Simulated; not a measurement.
# AgCdNaBeH3, PBE: a self-consistent calculation at fixed positions

Program: an electronic-structure code (development build), plane waves with its own PAW datasets. The cell is a stack of two films. It was generated, and needn't be a real material.

## Input

Lengths are in Å, energies in eV and positions fractional. Keys for the starting density, mixing and convergence are left out.

```yaml
crystal:
  lattice:
    - [3.377934, -0.014047, -0.001542]
    - [0.014047, -3.393784, -0.058504]
    - [-0.003461, 0.131305, 7.218732]
  atoms:
    - { symbol: Ag, position: [0.572888, 0.383523, 0.345737] }
    - { symbol: Cd, position: [0.069628, 0.862141, 0.106877] }
    - { symbol: Na, position: [0.623907, 0.396852, 0.866842] }
    - { symbol: Be, position: [0.119334, 0.92625, 0.645824] }
    - { symbol: H, position: [0.625951, 0.924852, 0.635537] }
    - { symbol: H, position: [0.133315, 0.922145, 0.868831] }
    - { symbol: H, position: [0.136011, 0.446956, 0.631163] }
kpoints:
  mp_grid: { grid: [5, 5, 3], shift: [0.0, 0.5, 0.5] }
magnetization:
  spin_polarized: false
scf:
  occupations: { method: fermi_dirac }
  lower_state_search: "off"
hamiltonian:
  pseudopotentials: { kind: paw }
  xc: pbe
basis:
  ecutwfc: 420
```

## Result

- Free energy: -17470.3025 eV per cell, -2495.7575 eV per atom (its zero depends on the PAW datasets)
- Energy extrapolated to zero smearing: -17470.2879 eV per cell
- Valence electrons: 53
- k-points at the start of the run: 38
- Spin: not polarised

Electrons near each atom are the smooth valence density's integral over a sphere (radii in Å: Ag 1.40, Cd 1.40, Na 1.40, Be 1.31, H 0.66). The spheres may overlap, only waves up to 11 Å⁻¹ are summed, and the values aren't ionic charges.

| Atom | Electrons |
|---|---|
| Ag 1 | 17.92 |
| Cd 2 | 18.87 |
| Na 3 | 8.46 |
| Be 4 | 1.86 |
| H 5 | 0.67 |
| H 6 | 0.71 |
| H 7 | 0.67 |

Long-wave Fourier components of the smooth valence density, as its integral over the cell times exp(-iG·r), in electrons:

| h k l | d, Å | Re | Im |
|---|---|---|---|
| 0 0 1 | 7.215 | 8.53 | -16.5 |
| 0 0 2 | 3.608 | -3.06 | 4.09 |
| 0 1 0 | 3.392 | -5.12 | -1.55 |
| 1 0 0 | 3.378 | -3.14 | 3.76 |
| 0 1 -1 | 3.112 | 7.15 | 11.1 |
| 1 0 -1 | 3.060 | 14.8 | -3.59 |
| 1 0 1 | 3.058 | 11.3 | -5.77 |
| 0 1 1 | 3.029 | 10.7 | 9.45 |
| 0 1 -2 | 2.516 | -14.1 | 24.3 |
| 1 0 -2 | 2.467 | 19.3 | 19.9 |
| 1 0 2 | 2.465 | -6.90 | -26.2 |
| 0 1 2 | 2.429 | 23.3 | -14.0 |
| 0 0 3 | 2.405 | 1.27 | -8.03 |
| 1 1 0 | 2.404 | 25.8 | 6.99 |

This state isn't known to be the ground state.
